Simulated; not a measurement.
# Zr4B4, PBE: a self-consistent calculation at fixed positions

Program: an electronic-structure code (development build), plane waves with its own PAW datasets. The cell is a known structure type with other elements put in, then strained and with its atoms displaced. It was generated, and needn't be a real material.

## Input

Lengths are in Å, energies in eV and positions fractional. Keys for the starting density, mixing and convergence are left out.

```yaml
crystal:
  lattice:
    - [0.009787, 3.058464, -0.030831]
    - [3.146489, 0.009787, 0.01756]
    - [1.530151, 1.618377, -8.287812]
  atoms:
    - { symbol: Zr, position: [0.182508, 0.204482, 0.608564] }
    - { symbol: Zr, position: [0.964332, 0.439095, 0.100292] }
    - { symbol: Zr, position: [0.556999, 0.044508, 0.879394] }
    - { symbol: Zr, position: [0.816718, 0.839152, 0.402587] }
    - { symbol: B, position: [0.350748, 0.37083, 0.302553] }
    - { symbol: B, position: [0.086392, 0.62644, 0.792553] }
    - { symbol: B, position: [0.36946, 0.895708, 0.207655] }
    - { symbol: B, position: [0.656887, 0.644468, 0.720089] }
kpoints:
  mp_grid: { grid: [6, 6, 2], shift: [0.0, 0.0, 0.5] }
magnetization:
  spin_polarized: false
scf:
  occupations: { method: fermi_dirac }
  lower_state_search: "off"
hamiltonian:
  pseudopotentials: { kind: paw }
  xc: pbe
basis:
  ecutwfc: 420
```

## Result

- Free energy: -17355.8890 eV per cell, -2169.4861 eV per atom (its zero depends on the PAW datasets)
- Energy extrapolated to zero smearing: -17355.8216 eV per cell
- Valence electrons: 60
- k-points at the start of the run: 36
- Spin: not polarised

Electrons near each atom are the smooth valence density's integral over a sphere (radii in Å: Zr 1.40, B 1.15). The spheres may overlap, only waves up to 11 Å⁻¹ are summed, and the values aren't ionic charges.

| Atom | Electrons |
|---|---|
| Zr 1 | 11.16 |
| Zr 2 | 10.90 |
| Zr 3 | 11.34 |
| Zr 4 | 11.06 |
| B 5 | 3.61 |
| B 6 | 3.97 |
| B 7 | 3.61 |
| B 8 | 4.05 |

Long-wave Fourier components of the smooth valence density, as its integral over the cell times exp(-iG·r), in electrons:

| h k l | d, Å | Re | Im |
|---|---|---|---|
| 0 0 1 | 8.280 | -0.61 | 1.78 |
| 0 0 2 | 4.140 | 0.14 | 0.63 |
| 0 1 0 | 3.098 | 3.51 | -2.63 |
| 0 1 1 | 3.084 | 0.43 | 2.52 |
| 1 0 1 | 3.018 | 0.51 | -2.99 |
| 1 0 0 | 2.996 | 3.83 | 1.72 |
| 0 0 3 | 2.760 | -1.42 | -1.87 |
| 0 1 -1 | 2.747 | -7.02 | -5.89 |
| 0 1 2 | 2.720 | -7.49 | 7.94 |
| 1 0 2 | 2.698 | -5.66 | -6.94 |
| 1 0 -1 | 2.652 | -5.30 | 6.12 |
| 0 1 -2 | 2.294 | 7.82 | -8.98 |
| 1 0 3 | 2.270 | 9.29 | -8.76 |
| 0 1 3 | 2.268 | 6.04 | 5.75 |

This state isn't known to be the ground state.
